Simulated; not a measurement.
# Au6Sn8Li2, a composed functional: a self-consistent calculation at fixed positions

Program: an electronic-structure code (development build), plane waves with its own PAW datasets. The cell is strained, with displaced atoms. It was generated, and needn't be a real material.

## Input

Lengths are in Å, energies in eV and positions fractional. Keys for the starting density, mixing and convergence are left out.

```yaml
crystal:
  lattice:
    - [4.524006, 0.072153, 0.070128]
    - [-2.199517, 3.785069, -0.072433]
    - [0.321566, -0.197865, 21.007902]
  atoms:
    - { symbol: Au, position: [0.311782, 0.619593, 0.348357] }
    - { symbol: Au, position: [0.672096, 0.374522, 0.862418] }
    - { symbol: Sn, position: [0.053841, 0.011552, 0.025895] }
    - { symbol: Sn, position: [0.001795, 0.906526, 0.534772] }
    - { symbol: Au, position: [0.052135, 0.060954, 0.164106] }
    - { symbol: Au, position: [0.022151, 0.049827, 0.666611] }
    - { symbol: Au, position: [0.391827, 0.678722, 0.491512] }
    - { symbol: Au, position: [0.714171, 0.330046, 0.997693] }
    - { symbol: Sn, position: [0.660665, 0.308169, 0.397529] }
    - { symbol: Sn, position: [0.332844, 0.708475, 0.90993] }
    - { symbol: Sn, position: [0.045337, 0.023727, 0.286437] }
    - { symbol: Sn, position: [0.937489, 0.008557, 0.799427] }
    - { symbol: Sn, position: [0.700215, 0.344775, 0.114937] }
    - { symbol: Sn, position: [0.320616, 0.665198, 0.613243] }
    - { symbol: Li, position: [0.348095, 0.723444, 0.197923] }
    - { symbol: Li, position: [0.652085, 0.324927, 0.726536] }
kpoints:
  mp_grid: { grid: [5, 5, 1], shift: [0.5, 0.5, 0.0] }
magnetization:
  spin_polarized: false
scf:
  occupations: { method: fermi_dirac, width: 0.015 }
  lower_state_search: "off"
hamiltonian:
  pseudopotentials: { kind: paw }
  xc: { exchange: r2scan, correlation: pbesol }
basis:
  ecutwfc: 500
```

## Result

- Free energy: -127858.9837 eV per cell, -7991.1865 eV per atom (its zero depends on the PAW datasets)
- Energy extrapolated to zero smearing: -127858.9820 eV per cell
- Valence electrons: 232
- k-points at the start of the run: 13
- Spin: not polarised

Electrons near each atom are the smooth valence density's integral over a sphere (radii in Å: Au 1.40, Sn 1.40, Li 1.40). The spheres may overlap, only waves up to 11 Å⁻¹ are summed, and the values aren't ionic charges.

| Atom | Electrons |
|---|---|
| Au 1 | 17.99 |
| Au 2 | 18.01 |
| Sn 3 | 12.35 |
| Sn 4 | 12.37 |
| Au 5 | 18.07 |
| Au 6 | 17.97 |
| Au 7 | 18.05 |
| Au 8 | 18.18 |
| Sn 9 | 12.15 |
| Sn 10 | 12.21 |
| Sn 11 | 12.27 |
| Sn 12 | 12.21 |
| Sn 13 | 12.41 |
| Sn 14 | 12.38 |
| Li 15 | 2.77 |
| Li 16 | 2.61 |

Long-wave Fourier components of the smooth valence density, as its integral over the cell times exp(-iG·r), in electrons:

| h k l | d, Å | Re | Im |
|---|---|---|---|
| 0 0 1 | 20.997 | 3.85 | -2.02 |
| 0 0 2 | 10.499 | 19.6 | 5.46 |
| 0 0 3 | 6.999 | 2.48 | 5.29 |
| 0 0 4 | 5.249 | -22.3 | -6.35 |
| 0 0 5 | 4.199 | -2.24 | 2.57 |
| 1 0 0 | 3.947 | 19.3 | -4.39 |
| 1 0 1 | 3.891 | -4.13 | 35.0 |
| 1 0 -1 | 3.868 | 18.9 | 34.3 |
| 1 -1 0 | 3.836 | 14.3 | 1.18 |
| 0 1 0 | 3.819 | 12.9 | -6.03 |
| 1 -1 1 | 3.798 | -6.37 | -33.8 |
| 0 1 -1 | 3.771 | 5.75 | -41.1 |
| 1 -1 -1 | 3.749 | -6.87 | -35.0 |
| 0 1 1 | 3.744 | -2.58 | -36.9 |

This state isn't known to be the ground state.
